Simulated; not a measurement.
# O3BaZr, RPBE: a self-consistent calculation at fixed positions

Program: an electronic-structure code (development build), plane waves with its own PAW datasets. The cell is a known structure type with other elements put in, at an estimated volume, with no exact symmetry. It was generated, and needn't be a real material.

## Input

Lengths are in Å, energies in eV and positions fractional. Keys for the starting density, mixing and convergence are left out.

```yaml
crystal:
  lattice:
    - [4.14002041, 0.00519662, -0.01535194]
    - [0.00519662, 4.23080504, 0.01414935]
    - [-0.01535194, 0.01414935, 4.1738124]
  atoms:
    - { symbol: O, position: [0.024662, 0.522076, 0.481735] }
    - { symbol: O, position: [0.486151, 0.000549, 0.51269] }
    - { symbol: O, position: [0.487582, 0.477441, 0.988143] }
    - { symbol: Ba, position: [0.993078, 0.019706, 0.01314] }
    - { symbol: Zr, position: [0.52711, 0.51248, 0.478143] }
kpoints:
  mp_grid: { grid: [4, 4, 4], shift: [0.0, 0.0, 0.5] }
magnetization:
  spin_polarized: false
scf:
  occupations: { method: fermi_dirac, width: 0.0222 }
  lower_state_search: "off"
hamiltonian:
  pseudopotentials: { kind: paw }
  xc: rpbe
basis:
  ecutwfc: 420
```

## Result

- Free energy: -11865.8502 eV per cell, -2373.1700 eV per atom (its zero depends on the PAW datasets)
- Energy extrapolated to zero smearing: -11865.8502 eV per cell
- Valence electrons: 40
- k-points at the start of the run: 32
- Spin: not polarised

Electrons near each atom are the smooth valence density's integral over a sphere (radii in Å: O 0.95, Ba 1.40, Zr 1.40). The spheres may overlap, only waves up to 11 Å⁻¹ are summed, and the values aren't ionic charges.

| Atom | Electrons |
|---|---|
| O 1 | 5.76 |
| O 2 | 5.72 |
| O 3 | 5.74 |
| Ba 4 | 7.40 |
| Zr 5 | 10.48 |

Long-wave Fourier components of the smooth valence density, as its integral over the cell times exp(-iG·r), in electrons:

| h k l | d, Å | Re | Im |
|---|---|---|---|
| 0 1 0 | 4.231 | -7.64 | -0.10 |
| 0 0 1 | 4.174 | -7.62 | -1.33 |
| 1 0 0 | 4.140 | -7.62 | -0.13 |
| 0 1 1 | 2.981 | 4.71 | -1.06 |
| 1 1 0 | 2.963 | 4.53 | 0.22 |
| 0 1 -1 | 2.961 | 4.36 | -3.19 |
| 1 -1 0 | 2.955 | 4.53 | -0.60 |
| 1 0 -1 | 2.950 | 4.37 | 0.61 |
| 1 0 1 | 2.928 | 4.55 | -0.79 |
| 1 -1 -1 | 2.423 | 9.09 | 1.15 |
| 1 1 -1 | 2.417 | 9.05 | 1.36 |
| 1 1 1 | 2.415 | 8.90 | 0.61 |
| 1 -1 1 | 2.401 | 9.01 | 0.42 |
| 0 2 0 | 2.115 | 14.4 | -0.85 |

This state isn't known to be the ground state.
